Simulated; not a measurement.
# WI, a composed functional: a self-consistent calculation at fixed positions

Program: an electronic-structure code (development build), plane waves with its own PAW datasets. The system is an isolated atom, molecule or cluster in a periodic box.

## Input

Lengths are in Å, energies in eV and positions fractional. Keys for the starting density, mixing and convergence are left out.

```yaml
crystal:
  lattice:
    - [10.262313, 0.0, 0.0]
    - [0.0, 11.840983, 0.0]
    - [0.0, 0.0, 10.407152]
  atoms:
    - { symbol: W, position: [0.637569, 0.909741, 0.19589] }
    - { symbol: I, position: [0.614529, 0.151312, 0.191445] }
kpoints:
  mp_grid: { grid: [1, 1, 1], shift: [0.0, 0.0, 0.0] }
magnetization:
  spin_polarized: false
scf:
  occupations: { method: gaussian, width: 0.2666 }
  lower_state_search: "off"
hamiltonian:
  pseudopotentials: { kind: paw }
  xc: { exchange: r2scan, correlation: pbe }
basis:
  ecutwfc: 500
```

## Result

- Free energy: -17913.0448 eV per cell, -8956.5224 eV per atom (its zero depends on the PAW datasets)
- Energy extrapolated to zero smearing: -17912.9239 eV per cell
- Valence electrons: 31
- k-points at the start of the run: 1
- Spin: not polarised

Electrons near each atom are the smooth valence density's integral over a sphere (radii in Å: W 1.40, I 1.40). The spheres may overlap, only waves up to 11 Å⁻¹ are summed, and the values aren't ionic charges.

| Atom | Electrons |
|---|---|
| W 1 | 11.78 |
| I 2 | 15.03 |

Long-wave Fourier components of the smooth valence density, as its integral over the cell times exp(-iG·r), in electrons:

| h k l | d, Å | Re | Im |
|---|---|---|---|
| 0 1 0 | 11.841 | 20.8 | -6.37 |
| 0 0 1 | 10.407 | 10.2 | -27.3 |
| 1 0 0 | 10.262 | -20.6 | 20.5 |
| 0 1 1 | 7.817 | 1.11 | -20.8 |
| 0 1 -1 | 7.817 | 12.4 | 16.0 |
| 1 1 0 | 7.755 | -10.3 | 19.2 |
| 1 -1 0 | 7.755 | -17.0 | 8.71 |
| 1 0 1 | 7.307 | 11.4 | 24.9 |
| 1 0 -1 | 7.307 | -24.9 | -11.5 |
| 1 1 1 | 6.218 | 13.9 | 15.5 |
| 1 1 -1 | 6.218 | -20.2 | -2.60 |
| 1 -1 1 | 6.218 | 1.91 | 17.7 |
| 1 -1 -1 | 6.218 | -13.5 | -12.5 |
| 0 2 0 | 5.920 | 0.30 | -3.46 |

This state isn't known to be the ground state.
